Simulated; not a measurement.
# TbO2, PBEsol: a self-consistent calculation at fixed positions

Program: an electronic-structure code (development build), plane waves with its own PAW datasets. The cell is a known structure type with other elements put in, at an estimated volume. It was generated, and needn't be a real material.

## Input

Lengths are in Å, energies in eV and positions fractional. Keys for the starting density, mixing and convergence are left out.

```yaml
crystal:
  lattice:
    - [0.0, 2.63364417, 2.63364417]
    - [2.63364417, 0.0, 2.63364417]
    - [2.63364417, 2.63364417, 0.0]
  atoms:
    - { symbol: Tb, position: [0.0, 0.0, 0.0], spin: 7.0 }
    - { symbol: O, position: [0.25, 0.25, 0.25] }
    - { symbol: O, position: [0.75, 0.75, 0.75] }
kpoints:
  mp_grid: { grid: [6, 6, 6], shift: [0.0, 0.0, 0.0] }
magnetization:
  spin_polarized: true
scf:
  occupations: { method: fermi_dirac, width: 0.0218 }
hamiltonian:
  pseudopotentials: { kind: paw }
  xc: pbesol
basis:
  ecutwfc: 420
```

## Result

- Free energy: -10963.2624 eV per cell, -3654.4208 eV per atom (its zero depends on the PAW datasets)
- Energy extrapolated to zero smearing: -10963.2624 eV per cell
- Valence electrons: 31
- k-points at the start of the run: 16
- Spin: collinear
- Total spin moment of the cell: about 7.0 μB

Electrons near each atom are the smooth valence density's integral over a sphere (radii in Å: Tb 1.40, O 0.95). The spheres may overlap, only waves up to 11 Å⁻¹ are summed, and the values aren't ionic charges. The spin moments are the program's own, from other spheres that don't overlap.

| Atom | Electrons | Spin moment, μB |
|---|---|---|
| Tb 1 | 16.93 | 6.25 |
| O 2 | 5.67 | 0.33 |
| O 3 | 5.67 | 0.33 |

Long-wave Fourier components of the smooth valence density, as its integral over the cell times exp(-iG·r), in electrons:

| h k l | d, Å | Re | Im |
|---|---|---|---|
| 0 0 1 | 3.041 | 11.6 | 0.00 |
| 0 1 0 | 3.041 | 11.6 | 0.00 |
| 1 0 0 | 3.041 | 11.6 | 0.00 |
| 1 1 1 | 3.041 | 11.6 | 0.00 |
| 0 1 1 | 2.634 | 2.01 | 0.00 |
| 1 0 1 | 2.634 | 2.01 | 0.00 |
| 1 1 0 | 2.634 | 2.01 | 0.00 |
| 0 1 -1 | 1.862 | 12.2 | 0.00 |
| 1 0 -1 | 1.862 | 12.2 | 0.00 |
| 1 1 2 | 1.862 | 12.2 | 0.00 |
| 1 2 1 | 1.862 | 12.2 | 0.00 |
| 1 -1 0 | 1.862 | 12.2 | 0.00 |
| 2 1 1 | 1.862 | 12.2 | 0.00 |
| 0 1 2 | 1.588 | 5.08 | 0.00 |

This state isn't known to be the ground state. An open f shell has many self-consistent states, and a run often ends in a higher one.
